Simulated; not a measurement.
# Ni4Sc2, a composed functional: a self-consistent calculation at fixed positions

Program: an electronic-structure code (development build), plane waves with its own PAW datasets. The cell is strained, with displaced atoms. It was generated, and needn't be a real material.

## Input

Lengths are in Å, energies in eV and positions fractional. Keys for the starting density, mixing and convergence are left out.

```yaml
crystal:
  lattice:
    - [-0.011205, 3.478887, 3.505235]
    - [3.481127, -0.000721, 3.494752]
    - [3.476514, 3.463791, 0.003891]
  atoms:
    - { symbol: Ni, position: [0.635346, 0.614557, 0.635158] }
    - { symbol: Ni, position: [0.124923, 0.625794, 0.639451] }
    - { symbol: Ni, position: [0.598455, 0.657736, 0.103818] }
    - { symbol: Ni, position: [0.626143, 0.114857, 0.611726] }
    - { symbol: Sc, position: [0.998147, 0.013362, 0.976888] }
    - { symbol: Sc, position: [0.234122, 0.264873, 0.245185] }
kpoints:
  mp_grid: { grid: [5, 5, 5], shift: [0.5, 0.5, 0.5] }
magnetization:
  spin_polarized: false
scf:
  occupations: { method: fermi_dirac, width: 0.0447 }
  lower_state_search: "off"
hamiltonian:
  pseudopotentials: { kind: paw }
  xc: { exchange: { pbe: 0.86, rpbe: 0.14 }, correlation: pbe }
basis:
  ecutwfc: 420
```

## Result

- Free energy: -27637.4701 eV per cell, -4606.2450 eV per atom (its zero depends on the PAW datasets)
- Energy extrapolated to zero smearing: -27637.4571 eV per cell
- Valence electrons: 94
- k-points at the start of the run: 63
- Spin: not polarised

Electrons near each atom are the smooth valence density's integral over a sphere (radii in Å: Ni 1.38, Sc 1.40). The spheres may overlap, only waves up to 11 Å⁻¹ are summed, and the values aren't ionic charges.

| Atom | Electrons |
|---|---|
| Ni 1 | 17.90 |
| Ni 2 | 17.88 |
| Ni 3 | 17.88 |
| Ni 4 | 17.89 |
| Sc 5 | 9.55 |
| Sc 6 | 9.53 |

Long-wave Fourier components of the smooth valence density, as the integral over the cell of the density times exp(-iG·r), in electrons:

| h k l | d, Å | Re | Im |
|---|---|---|---|
| 1 0 0 | 4.038 | -13.9 | 12.8 |
| 0 1 0 | 4.022 | -12.1 | 15.2 |
| 1 1 1 | 4.021 | -11.8 | -15.3 |
| 0 0 1 | 4.015 | -11.5 | 17.2 |
| 1 1 0 | 3.498 | -1.33 | -0.57 |
| 0 1 1 | 3.484 | -2.44 | 0.76 |
| 1 0 1 | 3.472 | -3.78 | -0.36 |
| 1 0 -1 | 2.471 | 10.4 | -3.00 |
| 2 1 1 | 2.469 | 10.0 | 8.65 |
| 1 2 1 | 2.466 | 10.5 | -5.44 |
| 1 -1 0 | 2.465 | 9.39 | 5.14 |
| 0 1 -1 | 2.459 | 10.8 | 5.09 |
| 1 1 2 | 2.454 | 10.1 | 0.71 |
| 2 1 0 | 2.111 | 19.2 | 19.5 |

This state isn't known to be the ground state. Spin polarisation was switched off, and a magnetic state may lie much lower.
